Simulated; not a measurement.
# F6Cs2Cu, PBE: a self-consistent calculation at fixed positions

Program: an electronic-structure code (development build), plane waves with its own PAW datasets. The cell is strained, with displaced atoms. It was generated, and needn't be a real material.

## Input

Lengths are in Å, energies in eV and positions fractional. Keys for the starting density, mixing and convergence are left out.

```yaml
crystal:
  lattice:
    - [-3.15281, 3.198442, 4.632148]
    - [3.228682, -3.204764, 4.690307]
    - [3.106272, 3.158226, -4.636621]
  atoms:
    - { symbol: F, position: [0.18058, 0.204093, 0.987955] }
    - { symbol: F, position: [0.776401, 0.800239, 0.988763] }
    - { symbol: F, position: [0.252215, 0.229062, 0.441917] }
    - { symbol: F, position: [0.203533, 0.771709, 0.970305] }
    - { symbol: F, position: [0.797807, 0.778931, 0.584375] }
    - { symbol: F, position: [0.775165, 0.18969, 0.00402] }
    - { symbol: Cs, position: [0.745621, 0.270261, 0.50948] }
    - { symbol: Cs, position: [0.251683, 0.73069, 0.497516] }
    - { symbol: Cu, position: [0.023631, 0.998098, 0.00051] }
kpoints:
  mp_grid: { grid: [4, 4, 4], shift: [0.0, 0.5, 0.5] }
magnetization:
  spin_polarized: false
scf:
  occupations: { method: fermi_dirac }
  lower_state_search: "off"
hamiltonian:
  pseudopotentials: { kind: paw }
  xc: pbe
total_charge: 2
basis:
  ecutwfc: 420
```

## Result

- Free energy: -22817.8168 eV per cell, -2535.3130 eV per atom (its zero depends on the PAW datasets)
- Energy extrapolated to zero smearing: -22817.6303 eV per cell
- Valence electrons: 77
- k-points at the start of the run: 32
- Spin: not polarised

Electrons near each atom are the smooth valence density's integral over a sphere (radii in Å: F 0.96, Cs 1.40, Cu 1.40). The spheres may overlap, only waves up to 11 Å⁻¹ are summed, and the values aren't ionic charges.

| Atom | Electrons |
|---|---|
| F 1 | 6.54 |
| F 2 | 6.42 |
| F 3 | 6.44 |
| F 4 | 6.49 |
| F 5 | 6.47 |
| F 6 | 6.42 |
| Cs 7 | 6.59 |
| Cs 8 | 6.59 |
| Cu 9 | 19.38 |

Long-wave Fourier components of the smooth valence density, as its integral over the cell times exp(-iG·r), in electrons:

| h k l | d, Å | Re | Im |
|---|---|---|---|
| 0 1 0 | 5.280 | 24.3 | 0.51 |
| 0 1 -1 | 5.254 | 29.8 | 0.33 |
| 1 0 0 | 5.248 | 24.8 | -2.07 |
| 1 0 -1 | 5.199 | 26.3 | -2.48 |
| 1 1 -1 | 4.661 | 19.6 | -2.90 |
| 1 -1 0 | 4.520 | 19.1 | -1.92 |
| 0 0 1 | 4.454 | 19.1 | 3.01 |
| 0 2 -1 | 3.265 | 14.4 | 0.31 |
| 1 1 0 | 3.238 | 12.6 | 0.92 |
| 2 0 -1 | 3.224 | 12.0 | -8.83 |
| 1 1 -2 | 3.203 | 13.6 | -0.93 |
| 1 -1 1 | 3.178 | 12.8 | 1.87 |
| 1 -1 -1 | 3.167 | 11.8 | 0.61 |
| 1 2 -1 | 2.808 | 10.4 | -0.99 |

This state isn't known to be the ground state.
